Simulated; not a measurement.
# Sn2Bi4AuBr2, revPBE: a self-consistent calculation at fixed positions

Program: an electronic-structure code (development build), plane waves with its own PAW datasets. The cell is a stack of two films. It was generated, and needn't be a real material.

## Input

Lengths are in Å, energies in eV and positions fractional. Keys for the starting density, mixing and convergence are left out.

```yaml
crystal:
  lattice:
    - [6.494346, -0.007133, -0.005861]
    - [-0.619367, -3.88901, -0.002865]
    - [-0.008601, 0.008466, 9.586301]
  atoms:
    - { symbol: Sn, position: [0.128163, 0.220057, 0.403014] }
    - { symbol: Sn, position: [0.129852, 0.727958, 0.236836] }
    - { symbol: Bi, position: [0.439164, 0.358308, 0.203831] }
    - { symbol: Bi, position: [0.837253, 0.596418, 0.424787] }
    - { symbol: Bi, position: [0.876751, 0.151157, 0.103195] }
    - { symbol: Bi, position: [0.335544, 0.8612, 0.523184] }
    - { symbol: Au, position: [0.89778, 0.610261, 0.696665] }
    - { symbol: Br, position: [0.168824, 0.17714, 0.839365] }
    - { symbol: Br, position: [0.696143, 0.625257, 0.907177] }
kpoints:
  mp_grid: { grid: [3, 5, 2], shift: [0.0, 0.0, 0.0] }
magnetization:
  spin_polarized: false
scf:
  occupations: { method: fermi_dirac, width: 0.0852 }
  lower_state_search: "off"
hamiltonian:
  pseudopotentials: { kind: paw }
  xc: revpbe
basis:
  ecutwfc: 420
```

## Result

- Free energy: -80416.0211 eV per cell, -8935.1135 eV per atom (its zero depends on the PAW datasets)
- Energy extrapolated to zero smearing: -80415.9656 eV per cell
- Valence electrons: 121
- k-points at the start of the run: 16
- Spin: not polarised

Electrons near each atom are the smooth valence density's integral over a sphere (radii in Å: Sn 1.40, Bi 1.40, Au 1.40, Br 1.40). The spheres may overlap, only waves up to 11 Å⁻¹ are summed, and the values aren't ionic charges.

| Atom | Electrons |
|---|---|
| Sn 1 | 13.09 |
| Sn 2 | 12.90 |
| Bi 3 | 12.98 |
| Bi 4 | 13.15 |
| Bi 5 | 12.85 |
| Bi 6 | 13.06 |
| Au 7 | 17.86 |
| Br 8 | 6.02 |
| Br 9 | 6.19 |

Long-wave Fourier components of the smooth valence density, as its integral over the cell times exp(-iG·r), in electrons:

| h k l | d, Å | Re | Im |
|---|---|---|---|
| 0 0 1 | 9.586 | -17.9 | -20.5 |
| 1 0 0 | 6.415 | 28.6 | -3.05 |
| 1 0 -1 | 5.336 | 7.98 | 8.08 |
| 1 0 1 | 5.326 | -20.1 | 13.7 |
| 0 0 2 | 4.793 | -8.47 | -3.23 |
| 0 1 0 | 3.890 | -13.7 | 5.72 |
| 1 0 -2 | 3.843 | -12.6 | 0.17 |
| 1 0 2 | 3.836 | -0.83 | 5.38 |
| 0 1 -1 | 3.607 | 17.0 | -11.3 |
| 0 1 1 | 3.602 | -8.77 | -16.9 |
| 1 -1 0 | 3.583 | 2.29 | -20.9 |
| 1 -1 1 | 3.357 | 15.3 | 10.2 |
| 1 -1 -1 | 3.356 | 0.57 | 16.8 |
| 2 0 0 | 3.207 | -3.16 | 19.1 |

This state isn't known to be the ground state.
